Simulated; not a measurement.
# TlSc, r2SCAN: a self-consistent calculation at fixed positions

Program: an electronic-structure code (development build), plane waves with its own PAW datasets. The cell is a known structure type with other elements put in, at an estimated volume. It was generated, and needn't be a real material.

## Input

Lengths are in Å, energies in eV and positions fractional. Keys for the starting density, mixing and convergence are left out.

```yaml
crystal:
  lattice:
    - [0.0, 2.962587, 2.962587]
    - [2.962587, 0.0, 2.962587]
    - [2.962587, 2.962587, 0.0]
  atoms:
    - { symbol: Tl, position: [0.5, 0.5, 0.5] }
    - { symbol: Sc, position: [0.0, 0.0, 0.0] }
kpoints:
  mp_grid: { grid: [5, 5, 5], shift: [0.0, 0.0, 0.0] }
magnetization:
  spin_polarized: false
scf:
  occupations: { method: fermi_dirac, width: 0.0646 }
  lower_state_search: "off"
hamiltonian:
  pseudopotentials: { kind: paw }
  xc: r2scan
basis:
  ecutwfc: 500
```

## Result

- Free energy: -13599.2658 eV per cell, -6799.6329 eV per atom (its zero depends on the PAW datasets)
- Energy extrapolated to zero smearing: -13599.2380 eV per cell
- Valence electrons: 24
- k-points at the start of the run: 10
- Spin: not polarised

Electrons near each atom are the smooth valence density's integral over a sphere (radii in Å: Tl 1.40, Sc 1.40). The spheres may overlap, only waves up to 11 Å⁻¹ are summed, and the values aren't ionic charges.

| Atom | Electrons |
|---|---|
| Tl 1 | 11.50 |
| Sc 2 | 9.39 |

Long-wave Fourier components of the smooth valence density, as its integral over the cell times exp(-iG·r), in electrons:

| h k l | d, Å | Re | Im |
|---|---|---|---|
| 0 0 1 | 3.421 | -0.97 | 0.00 |
| 0 1 0 | 3.421 | -0.97 | 0.00 |
| 1 0 0 | 3.421 | -0.97 | 0.00 |
| 1 1 1 | 3.421 | -0.97 | 0.00 |
| 0 1 1 | 2.963 | 12.9 | 0.00 |
| 1 0 1 | 2.963 | 12.9 | 0.00 |
| 1 1 0 | 2.963 | 12.9 | 0.00 |
| 0 1 -1 | 2.095 | 8.49 | 0.00 |
| 1 0 -1 | 2.095 | 8.49 | 0.00 |
| 1 1 2 | 2.095 | 8.49 | 0.00 |
| 1 -1 0 | 2.095 | 8.49 | 0.00 |
| 1 2 1 | 2.095 | 8.49 | 0.00 |
| 2 1 1 | 2.095 | 8.49 | 0.00 |
| 1 1 -1 | 1.786 | 0.51 | 0.00 |

This state isn't known to be the ground state.
